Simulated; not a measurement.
# Pb2Se4Sn, r2SCAN: a self-consistent calculation at fixed positions

Program: an electronic-structure code (development build), plane waves with its own PAW datasets. The cell is a known structure type with other elements put in, at an estimated volume. It was generated, and needn't be a real material.

## Input

Lengths are in Å, energies in eV and positions fractional. Keys for the starting density, mixing and convergence are left out.

```yaml
crystal:
  lattice:
    - [0.0, 5.877698, 0.0]
    - [5.877698, 0.0, 0.0]
    - [2.938849, 2.938849, -5.879224]
  atoms:
    - { symbol: Pb, position: [0.5, 0.5, 0.0] }
    - { symbol: Pb, position: [0.25, 0.75, 0.5] }
    - { symbol: Se, position: [0.876, 0.3123, 0.7792] }
    - { symbol: Se, position: [0.6877, 0.6552, 0.2208] }
    - { symbol: Se, position: [0.3448, 0.9085, 0.7792] }
    - { symbol: Se, position: [0.0915, 0.124, 0.2208] }
    - { symbol: Sn, position: [0.75, 0.25, 0.5] }
kpoints:
  mp_grid: { grid: [4, 4, 3], shift: [0.0, 0.0, 0.5] }
magnetization:
  spin_polarized: false
scf:
  occupations: { method: fermi_dirac, width: 0.1405 }
  lower_state_search: "off"
hamiltonian:
  pseudopotentials: { kind: paw }
  xc: r2scan
basis:
  ecutwfc: 500
```

## Result

- Free energy: -51794.0508 eV per cell, -7399.1501 eV per atom (its zero depends on the PAW datasets)
- Energy extrapolated to zero smearing: -51794.0052 eV per cell
- Valence electrons: 106
- k-points at the start of the run: 26
- Spin: not polarised

Electrons near each atom are the smooth valence density's integral over a sphere (radii in Å: Pb 1.40, Se 1.40, Sn 1.40). The spheres may overlap, only waves up to 11 Å⁻¹ are summed, and the values aren't ionic charges.

| Atom | Electrons |
|---|---|
| Pb 1 | 12.14 |
| Pb 2 | 12.02 |
| Se 3 | 15.10 |
| Se 4 | 15.10 |
| Se 5 | 15.10 |
| Se 6 | 15.10 |
| Sn 7 | 12.29 |

Long-wave Fourier components of the smooth valence density, as its integral over the cell times exp(-iG·r), in electrons:

| h k l | d, Å | Re | Im |
|---|---|---|---|
| 0 0 1 | 5.879 | -1.24 | 0.00 |
| 0 1 0 | 5.257 | -2.49 | -3.82 |
| 0 1 1 | 5.257 | -2.49 | 3.82 |
| 1 0 0 | 5.257 | -2.49 | 3.82 |
| 1 0 1 | 5.257 | -2.49 | -3.82 |
| 1 1 1 | 4.156 | -8.48 | 0.00 |
| 1 -1 0 | 4.156 | -8.48 | 0.00 |
| 1 1 0 | 3.394 | 25.9 | -44.0 |
| 1 1 2 | 3.394 | 25.9 | 44.0 |
| 1 -1 1 | 3.394 | 25.9 | -44.0 |
| 1 -1 -1 | 3.394 | 25.9 | 44.0 |
| 0 1 2 | 3.261 | -12.6 | 3.57 |
| 0 1 -1 | 3.261 | -12.6 | -3.57 |
| 1 0 2 | 3.261 | -12.6 | -3.57 |

This state isn't known to be the ground state.
